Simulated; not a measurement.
# NaBr6YCs2, PBE: a self-consistent calculation at fixed positions

Program: an electronic-structure code (development build), plane waves with its own PAW datasets. The cell is strained, with displaced atoms. It was generated, and needn't be a real material.

## Input

Lengths are in Å, energies in eV and positions fractional. Keys for the starting density, mixing and convergence are left out.

```yaml
crystal:
  lattice:
    - [0.166871, 5.745046, 5.61347]
    - [5.691966, -0.034956, 5.815298]
    - [5.615731, 5.870638, 0.041279]
  atoms:
    - { symbol: Na, position: [0.477208, 0.509327, 0.477695] }
    - { symbol: Br, position: [0.757324, 0.236465, 0.280347] }
    - { symbol: Br, position: [0.238067, 0.763809, 0.225203] }
    - { symbol: Br, position: [0.235036, 0.788295, 0.743825] }
    - { symbol: Br, position: [0.762097, 0.24754, 0.732454] }
    - { symbol: Br, position: [0.236824, 0.221369, 0.775298] }
    - { symbol: Br, position: [0.750001, 0.788946, 0.262279] }
    - { symbol: "Y", position: [0.001019, 0.97733, 0.000997] }
    - { symbol: Cs, position: [0.210608, 0.265029, 0.27174] }
    - { symbol: Cs, position: [0.757438, 0.730598, 0.751167] }
kpoints:
  mp_grid: { grid: [3, 3, 3], shift: [0.5, 0.5, 0.0] }
magnetization:
  spin_polarized: false
scf:
  occupations: { method: fermi_dirac }
  lower_state_search: "off"
hamiltonian:
  pseudopotentials: { kind: paw }
  xc: pbe
basis:
  ecutwfc: 420
```

## Result

- Free energy: -33393.3837 eV per cell, -3339.3384 eV per atom (its zero depends on the PAW datasets)
- Energy extrapolated to zero smearing: -33393.3837 eV per cell
- Valence electrons: 80
- k-points at the start of the run: 14
- Spin: not polarised

Electrons near each atom are the smooth valence density's integral over a sphere (radii in Å: Na 1.40, Br 1.40, Y 1.40, Cs 1.40). The spheres may overlap, only waves up to 11 Å⁻¹ are summed, and the values aren't ionic charges.

| Atom | Electrons |
|---|---|
| Na 1 | 8.24 |
| Br 2 | 6.11 |
| Br 3 | 6.15 |
| Br 4 | 6.19 |
| Br 5 | 6.09 |
| Br 6 | 6.13 |
| Br 7 | 6.18 |
| Y 8 | 8.99 |
| Cs 9 | 6.68 |
| Cs 10 | 6.67 |

Long-wave Fourier components of the smooth valence density, as its integral over the cell times exp(-iG·r), in electrons:

| h k l | d, Å | Re | Im |
|---|---|---|---|
| 0 1 0 | 6.694 | 4.33 | 1.27 |
| 1 1 1 | 6.644 | 4.10 | -0.92 |
| 0 0 1 | 6.570 | -0.61 | -1.03 |
| 1 0 0 | 6.383 | 4.99 | -0.90 |
| 1 0 1 | 5.823 | 14.6 | -1.22 |
| 1 1 0 | 5.688 | 15.2 | -0.73 |
| 0 1 1 | 5.566 | 14.7 | 3.69 |
| 0 1 -1 | 4.128 | 14.8 | 1.18 |
| 1 2 1 | 4.068 | 15.5 | 7.13 |
| 1 1 2 | 4.058 | 14.4 | 1.07 |
| 2 1 1 | 4.012 | 14.4 | 3.62 |
| 1 -1 0 | 3.990 | 14.3 | 0.63 |
| 1 0 -1 | 3.894 | 14.2 | -1.82 |
| 1 0 2 | 3.518 | -3.16 | -3.07 |

This state isn't known to be the ground state.
